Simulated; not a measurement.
# I2Cl4Cs2Ir, r2SCAN: a self-consistent calculation at fixed positions

Program: an electronic-structure code (development build), plane waves with its own PAW datasets. The cell is a known structure type with other elements put in, then strained and with its atoms displaced. It was generated, and needn't be a real material.

## Input

Lengths are in Å, energies in eV and positions fractional. Keys for the starting density, mixing and convergence are left out.

```yaml
crystal:
  lattice:
    - [-4.191841, 4.148179, 4.616649]
    - [4.265509, -4.103484, 4.6429]
    - [4.193144, 4.104787, -4.576151]
  atoms:
    - { symbol: I, position: [0.324128, 0.366427, 0.019658] }
    - { symbol: I, position: [0.664445, 0.682686, 0.991285] }
    - { symbol: Cl, position: [0.22272, 0.197325, 0.424466] }
    - { symbol: Cl, position: [0.164764, 0.758124, 0.002348] }
    - { symbol: Cl, position: [0.760486, 0.833488, 0.615623] }
    - { symbol: Cl, position: [0.775268, 0.201125, 0.937634] }
    - { symbol: Cs, position: [0.742061, 0.238262, 0.499046] }
    - { symbol: Cs, position: [0.259196, 0.765053, 0.548386] }
    - { symbol: Ir, position: [0.991291, 0.995742, 0.013832] }
kpoints:
  mp_grid: { grid: [3, 3, 3], shift: [0.5, 0.5, 0.0] }
magnetization:
  spin_polarized: false
scf:
  occupations: { method: fermi_dirac }
  lower_state_search: "off"
hamiltonian:
  pseudopotentials: { kind: paw }
  xc: r2scan
basis:
  ecutwfc: 500
```

## Result

- Free energy: -42720.4580 eV per cell, -4746.7176 eV per atom (its zero depends on the PAW datasets)
- Energy extrapolated to zero smearing: -42720.3453 eV per cell
- Valence electrons: 97
- k-points at the start of the run: 14
- Spin: not polarised

Electrons near each atom are the smooth valence density's integral over a sphere (radii in Å: I 1.40, Cl 1.28, Cs 1.40, Ir 1.40). The spheres may overlap, only waves up to 11 Å⁻¹ are summed, and the values aren't ionic charges.

| Atom | Electrons |
|---|---|
| I 1 | 14.99 |
| I 2 | 14.99 |
| Cl 3 | 6.19 |
| Cl 4 | 6.18 |
| Cl 5 | 6.24 |
| Cl 6 | 6.19 |
| Cs 7 | 6.67 |
| Cs 8 | 6.67 |
| Ir 9 | 15.61 |

Long-wave Fourier components of the smooth valence density, as its integral over the cell times exp(-iG·r), in electrons:

| h k l | d, Å | Re | Im |
|---|---|---|---|
| 0 1 0 | 6.294 | 7.01 | 2.62 |
| 1 0 -1 | 6.196 | 13.2 | 2.04 |
| 1 0 0 | 6.191 | 5.19 | 1.16 |
| 0 1 -1 | 6.131 | 3.52 | 3.47 |
| 0 0 1 | 5.907 | 32.6 | 3.04 |
| 1 -1 0 | 5.906 | 31.1 | 6.87 |
| 1 1 -1 | 4.629 | 7.90 | 4.17 |
| 1 -1 -1 | 4.229 | 33.2 | 7.83 |
| 1 -1 1 | 4.126 | 28.1 | -0.73 |
| 1 1 0 | 3.676 | 9.49 | 5.23 |
| 0 2 -1 | 3.651 | 8.45 | 4.71 |
| 2 0 -1 | 3.636 | 7.79 | 2.77 |
| 1 1 -2 | 3.612 | 4.85 | 4.03 |
| 0 1 1 | 3.510 | -8.57 | 4.85 |

This state isn't known to be the ground state.
